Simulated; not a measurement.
# SnS2, PBE: a self-consistent calculation at fixed positions

Program: an electronic-structure code (development build), plane waves with its own PAW datasets. The cell is a known structure type with other elements put in, then strained and with its atoms displaced. It was generated, and needn't be a real material.

## Input

Lengths are in Å, energies in eV and positions fractional. Keys for the starting density, mixing and convergence are left out.

```yaml
crystal:
  lattice:
    - [1.837391, 3.130836, -0.00236]
    - [-1.873148, 3.15148, -0.060807]
    - [0.094485, -0.058955, 5.955821]
  atoms:
    - { symbol: Sn, position: [0.991079, 0.00632, 0.975237] }
    - { symbol: S, position: [0.657866, 0.67736, 0.741165] }
    - { symbol: S, position: [0.360132, 0.30858, 0.255121] }
kpoints:
  mp_grid: { grid: [6, 6, 3], shift: [0.0, 0.0, 0.0] }
magnetization:
  spin_polarized: false
scf:
  occupations: { method: fermi_dirac }
  lower_state_search: "off"
hamiltonian:
  pseudopotentials: { kind: paw }
  xc: pbe
basis:
  ecutwfc: 420
```

## Result

- Free energy: -7829.2019 eV per cell, -2609.7340 eV per atom (its zero depends on the PAW datasets)
- Energy extrapolated to zero smearing: -7829.2011 eV per cell
- Valence electrons: 26
- k-points at the start of the run: 56
- Spin: not polarised

Electrons near each atom are the smooth valence density's integral over a sphere (radii in Å: Sn 1.40, S 1.32). The spheres may overlap, only waves up to 11 Å⁻¹ are summed, and the values aren't ionic charges.

| Atom | Electrons |
|---|---|
| Sn 1 | 12.22 |
| S 2 | 5.34 |
| S 3 | 5.20 |

Long-wave Fourier components of the smooth valence density, as its integral over the cell times exp(-iG·r), in electrons:

| h k l | d, Å | Re | Im |
|---|---|---|---|
| 0 0 1 | 5.953 | 11.2 | 1.73 |
| 0 1 0 | 3.209 | 6.21 | -0.41 |
| 1 0 0 | 3.179 | 5.01 | 0.68 |
| 1 1 0 | 3.141 | 5.54 | 0.15 |
| 0 0 2 | 2.976 | 2.56 | 2.33 |
| 0 1 -1 | 2.870 | 12.1 | -1.36 |
| 1 0 1 | 2.824 | 3.78 | 1.77 |
| 1 1 -1 | 2.800 | 3.60 | -0.95 |
| 1 0 -1 | 2.784 | 11.3 | -1.01 |
| 0 1 1 | 2.782 | 3.40 | 0.62 |
| 1 1 1 | 2.755 | 11.3 | 1.27 |
| 0 1 -2 | 2.224 | 6.55 | -2.12 |
| 1 0 2 | 2.191 | 6.95 | 2.06 |
| 1 1 -2 | 2.182 | 6.83 | -1.74 |

This state isn't known to be the ground state.
